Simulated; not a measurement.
# Au, r2SCAN: a self-consistent calculation at fixed positions

Program: an electronic-structure code (development build), plane waves with its own PAW datasets. The cell matches entry 9013036 of the Crystallography Open Database, at 1.039 times its volume per atom.

## Input

Lengths are in Å, energies in eV and positions fractional. Keys for the starting density, mixing and convergence are left out.

```yaml
crystal:
  lattice:
    - [0.0, 2.07184289, 2.07184289]
    - [2.07184289, 0.0, 2.07184289]
    - [2.07184289, 2.07184289, 0.0]
  atoms:
    - { symbol: Au, position: [0.0, 0.0, 0.0] }
kpoints:
  mp_grid: { grid: [7, 7, 7], shift: [0.0, 0.0, 0.0] }
magnetization:
  spin_polarized: false
scf:
  occupations: { method: fermi_dirac, width: 0.0617 }
  lower_state_search: "off"
hamiltonian:
  pseudopotentials: { kind: paw }
  xc: r2scan
basis:
  ecutwfc: 500
```

## Result

- Free energy: -13163.5631 eV per cell, -13163.5631 eV per atom (its zero depends on the PAW datasets)
- Energy extrapolated to zero smearing: -13163.5624 eV per cell
- Valence electrons: 19
- k-points at the start of the run: 20
- Spin: not polarised

Electrons near each atom are the smooth valence density's integral over a sphere (radii in Å: Au 1.40). The spheres may overlap, only waves up to 11 Å⁻¹ are summed, and the values aren't ionic charges.

| Atom | Electrons |
|---|---|
| Au 1 | 17.84 |

Long-wave Fourier components of the smooth valence density, as its integral over the cell times exp(-iG·r), in electrons:

| h k l | d, Å | Re | Im |
|---|---|---|---|
| 0 0 1 | 2.392 | 9.22 | 0.00 |
| 0 1 0 | 2.392 | 9.22 | 0.00 |
| 1 0 0 | 2.392 | 9.22 | 0.00 |
| 1 1 1 | 2.392 | 9.22 | 0.00 |
| 0 1 1 | 2.072 | 7.51 | 0.00 |
| 1 0 1 | 2.072 | 7.51 | 0.00 |
| 1 1 0 | 2.072 | 7.51 | 0.00 |
| 0 1 -1 | 1.465 | 3.55 | 0.00 |
| 1 0 -1 | 1.465 | 3.55 | 0.00 |
| 1 1 2 | 1.465 | 3.55 | 0.00 |
| 1 2 1 | 1.465 | 3.55 | 0.00 |
| 1 -1 0 | 1.465 | 3.55 | 0.00 |
| 2 1 1 | 1.465 | 3.55 | 0.00 |
| 0 1 2 | 1.249 | 2.02 | 0.00 |

This state isn't known to be the ground state.
